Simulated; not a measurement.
# Pr4Hg4, PBE: a self-consistent calculation at fixed positions

Program: an electronic-structure code (development build), plane waves with its own PAW datasets. The cell is strained, with displaced atoms. It was generated, and needn't be a real material.

## Input

Lengths are in Å, energies in eV and positions fractional. Keys for the starting density, mixing and convergence are left out.

```yaml
crystal:
  lattice:
    - [7.452867, 4.021308, -0.106801]
    - [0.101794, 7.839028, -0.092853]
    - [-0.030187, -0.046427, 3.89983]
  atoms:
    - { symbol: Pr, position: [0.245913, 0.129632, 0.487632] }
    - { symbol: Pr, position: [0.248728, 0.622807, 0.513854] }
    - { symbol: Pr, position: [0.755215, 0.362106, 0.518884] }
    - { symbol: Pr, position: [0.746758, 0.876889, 0.47219] }
    - { symbol: Hg, position: [0.000626, 0.013198, 4.7e-05] }
    - { symbol: Hg, position: [0.988935, 0.502008, 0.998199] }
    - { symbol: Hg, position: [0.488934, 0.25635, 0.997407] }
    - { symbol: Hg, position: [0.499973, 0.745277, 0.011239] }
kpoints:
  mp_grid: { grid: [3, 3, 5], shift: [0.0, 0.5, 0.0] }
magnetization:
  spin_polarized: false
scf:
  occupations: { method: fermi_dirac }
  lower_state_search: "off"
hamiltonian:
  pseudopotentials: { kind: paw }
  xc: pbe
basis:
  ecutwfc: 420
```

## Result

- Free energy: -82993.0681 eV per cell, -10374.1335 eV per atom (its zero depends on the PAW datasets)
- Energy extrapolated to zero smearing: -82992.0387 eV per cell
- Valence electrons: 132
- k-points at the start of the run: 23
- Spin: not polarised

Electrons near each atom are the smooth valence density's integral over a sphere (radii in Å: Pr 1.40, Hg 1.40). The spheres may overlap, only waves up to 11 Å⁻¹ are summed, and the values aren't ionic charges.

| Atom | Electrons |
|---|---|
| Pr 1 | 10.40 |
| Pr 2 | 10.38 |
| Pr 3 | 10.40 |
| Pr 4 | 10.38 |
| Hg 5 | 18.67 |
| Hg 6 | 18.66 |
| Hg 7 | 18.66 |
| Hg 8 | 18.64 |

Long-wave Fourier components of the smooth valence density, as its integral over the cell times exp(-iG·r), in electrons:

| h k l | d, Å | Re | Im |
|---|---|---|---|
| 1 0 0 | 7.399 | 0.51 | -0.08 |
| 1 1 0 | 7.002 | 0.07 | -2.12 |
| 0 1 0 | 6.850 | -0.92 | -2.28 |
| 2 1 0 | 4.225 | 1.26 | -3.35 |
| 1 -1 0 | 4.126 | 1.69 | 1.26 |
| 1 2 0 | 3.918 | 29.5 | -2.13 |
| 0 0 1 | 3.899 | 29.8 | -1.00 |
| 2 0 0 | 3.700 | 29.3 | 3.64 |
| 2 2 0 | 3.501 | 0.26 | -2.48 |
| 1 0 -1 | 3.471 | -0.72 | -0.91 |
| 1 1 -1 | 3.448 | 0.51 | -4.21 |
| 1 0 1 | 3.427 | 0.15 | 1.00 |
| 0 2 0 | 3.425 | -1.25 | -2.43 |
| 0 1 -1 | 3.408 | -3.04 | 1.90 |

This state isn't known to be the ground state.
